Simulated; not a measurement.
# Lu2Os4, LDA: a self-consistent calculation at fixed positions

Program: an electronic-structure code (development build), plane waves with its own PAW datasets. The cell is a known structure type with other elements put in, at an estimated volume. It was generated, and needn't be a real material.

## Input

Lengths are in Å, energies in eV and positions fractional. Keys for the starting density, mixing and convergence are left out.

```yaml
crystal:
  lattice:
    - [0.0, 3.649539, 3.649539]
    - [3.649539, 0.0, 3.649539]
    - [3.649539, 3.649539, 0.0]
  atoms:
    - { symbol: Lu, position: [0.0, 0.0, 0.0] }
    - { symbol: Lu, position: [0.25, 0.25, 0.25] }
    - { symbol: Os, position: [0.625, 0.625, 0.625] }
    - { symbol: Os, position: [0.125, 0.625, 0.625] }
    - { symbol: Os, position: [0.625, 0.625, 0.125] }
    - { symbol: Os, position: [0.625, 0.125, 0.625] }
kpoints:
  mp_grid: { grid: [4, 4, 4], shift: [0.0, 0.0, 0.0] }
magnetization:
  spin_polarized: false
scf:
  occupations: { method: cold, width: 0.2714 }
  lower_state_search: "off"
hamiltonian:
  pseudopotentials: { kind: paw }
  xc: lda
basis:
  ecutwfc: 420
```

## Result

- Free energy: -73461.5451 eV per cell, -12243.5909 eV per atom (its zero depends on the PAW datasets)
- Energy extrapolated to zero smearing: -73461.5294 eV per cell
- Valence electrons: 114
- k-points at the start of the run: 8
- Spin: not polarised

Electrons near each atom are the smooth valence density's integral over a sphere (radii in Å: Lu 1.40, Os 1.40). The spheres may overlap, only waves up to 11 Å⁻¹ are summed, and the values aren't ionic charges.

| Atom | Electrons |
|---|---|
| Lu 1 | 23.20 |
| Lu 2 | 23.20 |
| Os 3 | 15.29 |
| Os 4 | 15.29 |
| Os 5 | 15.29 |
| Os 6 | 15.29 |

Long-wave Fourier components of the smooth valence density, as the integral over the cell of the density times exp(-iG·r), in electrons:

| h k l | d, Å | Re | Im |
|---|---|---|---|
| 0 0 1 | 4.214 | 3.51 | -3.51 |
| 0 1 0 | 4.214 | 3.51 | -3.51 |
| 1 0 0 | 4.214 | 3.51 | -3.51 |
| 1 1 1 | 4.214 | 3.51 | 3.51 |
| 0 1 -1 | 2.581 | 31.1 | 0.00 |
| 1 0 -1 | 2.581 | 31.1 | 0.00 |
| 1 1 2 | 2.581 | 31.1 | 0.00 |
| 1 2 1 | 2.581 | 31.1 | 0.00 |
| 1 -1 0 | 2.581 | 31.1 | 0.00 |
| 2 1 1 | 2.581 | 31.1 | 0.00 |
| 1 1 -1 | 2.201 | 22.3 | -22.3 |
| 1 2 0 | 2.201 | 22.3 | 22.3 |
| 2 1 0 | 2.201 | 22.3 | 22.3 |
| 2 2 1 | 2.201 | 22.3 | -22.3 |

This state isn't known to be the ground state.
